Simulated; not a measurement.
# Ag11K4AuSe8, r2SCAN: a self-consistent calculation at fixed positions

Program: an electronic-structure code (development build), plane waves with its own PAW datasets. The cell is a crystal's, with a point defect. It was generated, and needn't be a real material.

## Input

Lengths are in Å, energies in eV and positions fractional. Keys for the starting density, mixing and convergence are left out.

```yaml
crystal:
  lattice:
    - [0.001952, 8.714246, 0.05912]
    - [8.290629, -2.176713, -0.045103]
    - [3.800279, -0.052442, -7.89261]
  atoms:
    - { symbol: Ag, position: [0.351039, 0.388055, 0.546068] }
    - { symbol: Ag, position: [0.834136, 0.378465, 0.566547] }
    - { symbol: Ag, position: [0.152143, 0.622417, 0.445062] }
    - { symbol: Ag, position: [0.651978, 0.618282, 0.446465] }
    - { symbol: K, position: [0.058703, 0.268573, 0.950417] }
    - { symbol: K, position: [0.565279, 0.273789, 0.950448] }
    - { symbol: K, position: [0.414457, 0.725557, 0.052425] }
    - { symbol: K, position: [0.931468, 0.724522, 0.043814] }
    - { symbol: Ag, position: [0.299657, 0.18672, 0.357935] }
    - { symbol: Au, position: [0.795058, 0.184331, 0.349548] }
    - { symbol: Ag, position: [0.201811, 0.81072, 0.645384] }
    - { symbol: Ag, position: [0.696214, 0.799208, 0.651595] }
    - { symbol: Se, position: [0.25084, 0.025167, 0.784321] }
    - { symbol: Se, position: [0.75942, 0.0273, 0.78262] }
    - { symbol: Se, position: [0.243142, 0.96914, 0.21319] }
    - { symbol: Se, position: [0.75532, 0.990364, 0.205285] }
    - { symbol: Se, position: [0.101335, 0.411338, 0.292253] }
    - { symbol: Se, position: [0.609374, 0.413278, 0.285295] }
    - { symbol: Se, position: [0.388356, 0.590437, 0.700448] }
    - { symbol: Se, position: [0.897383, 0.590465, 0.702916] }
    - { symbol: Ag, position: [0.023267, 0.115791, 0.60189] }
    - { symbol: Ag, position: [0.532775, 0.118826, 0.593404] }
    - { symbol: Ag, position: [0.459246, 0.900628, 0.39885] }
    - { symbol: Ag, position: [0.96764, 0.890062, 0.397203] }
kpoints:
  mp_grid: { grid: [2, 3, 3], shift: [0.5, 0.5, 0.0] }
magnetization:
  spin_polarized: false
scf:
  occupations: { method: fermi_dirac, width: 0.0182 }
  lower_state_search: "off"
hamiltonian:
  pseudopotentials: { kind: paw }
  xc: r2scan
total_charge: -1
basis:
  ecutwfc: 500
```

## Result

- Free energy: -146802.5711 eV per cell, -6116.7738 eV per atom (its zero depends on the PAW datasets)
- Energy extrapolated to zero smearing: -146802.5686 eV per cell
- Valence electrons: 393
- k-points at the start of the run: 9
- Spin: not polarised

Electrons near each atom are the smooth valence density's integral over a sphere (radii in Å: Ag 1.40, K 1.40, Au 1.40, Se 1.40). The spheres may overlap, only waves up to 11 Å⁻¹ are summed, and the values aren't ionic charges.

| Atom | Electrons |
|---|---|
| Ag 1 | 18.09 |
| Ag 2 | 18.12 |
| Ag 3 | 18.09 |
| Ag 4 | 18.07 |
| K 5 | 7.84 |
| K 6 | 7.83 |
| K 7 | 7.83 |
| K 8 | 7.84 |
| Ag 9 | 18.08 |
| Au 10 | 17.90 |
| Ag 11 | 18.13 |
| Ag 12 | 18.08 |
| Se 13 | 15.11 |
| Se 14 | 15.14 |
| Se 15 | 15.15 |
| Se 16 | 15.16 |
| Se 17 | 15.05 |
| Se 18 | 15.05 |
| Se 19 | 15.08 |
| Se 20 | 15.10 |
| Ag 21 | 18.13 |
| Ag 22 | 18.11 |
| Ag 23 | 18.11 |
| Ag 24 | 18.12 |

Long-wave Fourier components of the smooth valence density, as its integral over the cell times exp(-iG·r), in electrons:

| h k l | d, Å | Re | Im |
|---|---|---|---|
| 1 0 0 | 8.378 | 1.18 | 0.43 |
| 0 0 1 | 7.878 | -139 | 0.03 |
| 0 1 0 | 7.457 | 31.9 | -1.40 |
| 0 1 1 | 7.214 | -9.53 | -2.43 |
| 1 -1 0 | 6.533 | -3.12 | -3.31 |
| 1 0 1 | 6.082 | 0.98 | 2.59 |
| 1 -1 -1 | 5.978 | 1.40 | 1.41 |
| 1 0 -1 | 5.449 | 5.62 | 0.67 |
| 1 1 1 | 5.068 | 2.34 | -1.46 |
| 1 1 0 | 4.937 | 7.98 | 0.45 |
| 0 1 -1 | 4.519 | 31.6 | 1.94 |
| 1 -1 1 | 4.424 | -1.56 | 3.90 |
| 0 1 2 | 4.357 | -14.6 | 3.98 |
| 2 0 0 | 4.189 | -39.0 | 3.73 |

This state isn't known to be the ground state.
